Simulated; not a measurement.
# ClBi3Ba2, r2SCAN: a self-consistent calculation at fixed positions

Program: an electronic-structure code (development build), plane waves with its own PAW datasets. The cell is a known structure type with other elements put in, at an estimated volume. It was generated, and needn't be a real material.

## Input

Lengths are in Å, energies in eV and positions fractional. Keys for the starting density, mixing and convergence are left out.

```yaml
crystal:
  lattice:
    - [2.616687, 4.532235, 0.0]
    - [-2.616687, 4.532235, 0.0]
    - [0.0, 0.0, 8.874576]
  atoms:
    - { symbol: Cl, position: [0.0, 0.0, 0.5] }
    - { symbol: Bi, position: [0.3333, 0.3334, 0.1455] }
    - { symbol: Bi, position: [0.6667, 0.6666, 0.8545] }
    - { symbol: Bi, position: [0.0, 0.0, 0.0] }
    - { symbol: Ba, position: [0.3333, 0.3334, 0.80057] }
    - { symbol: Ba, position: [0.6667, 0.6666, 0.19943] }
kpoints:
  mp_grid: { grid: [4, 4, 2], shift: [0.0, 0.0, 0.0] }
magnetization:
  spin_polarized: false
scf:
  occupations: { method: fermi_dirac }
  lower_state_search: "off"
hamiltonian:
  pseudopotentials: { kind: paw }
  xc: r2scan
basis:
  ecutwfc: 500
```

## Result

- Free energy: -50248.0279 eV per cell, -8374.6713 eV per atom (its zero depends on the PAW datasets)
- Energy extrapolated to zero smearing: -50248.0045 eV per cell
- Valence electrons: 72
- k-points at the start of the run: 14
- Spin: not polarised

Electrons near each atom are the smooth valence density's integral over a sphere (radii in Å: Cl 1.28, Bi 1.40, Ba 1.40). The spheres may overlap, only waves up to 11 Å⁻¹ are summed, and the values aren't ionic charges.

| Atom | Electrons |
|---|---|
| Cl 1 | 6.14 |
| Bi 2 | 13.14 |
| Bi 3 | 13.14 |
| Bi 4 | 12.87 |
| Ba 5 | 7.53 |
| Ba 6 | 7.53 |

Long-wave Fourier components of the smooth valence density, as its integral over the cell times exp(-iG·r), in electrons:

| h k l | d, Å | Re | Im |
|---|---|---|---|
| 0 0 1 | 8.875 | 29.4 | 0.00 |
| 1 0 0 | 4.532 | -0.67 | 0.00 |
| 1 1 0 | 4.532 | -0.67 | 0.00 |
| 0 1 0 | 4.532 | -0.69 | 0.00 |
| 0 0 2 | 4.437 | 1.44 | 0.00 |
| 1 0 1 | 4.036 | -8.35 | 0.00 |
| 1 0 -1 | 4.036 | 2.90 | 0.00 |
| 1 1 1 | 4.036 | 2.90 | 0.00 |
| 1 1 -1 | 4.036 | -8.35 | 0.00 |
| 0 1 1 | 4.036 | -8.36 | 0.00 |
| 0 1 -1 | 4.036 | 2.89 | 0.00 |
| 1 0 2 | 3.171 | 7.18 | 0.00 |
| 1 0 -2 | 3.171 | 27.4 | 0.00 |
| 1 1 2 | 3.171 | 27.4 | 0.00 |

This state isn't known to be the ground state.
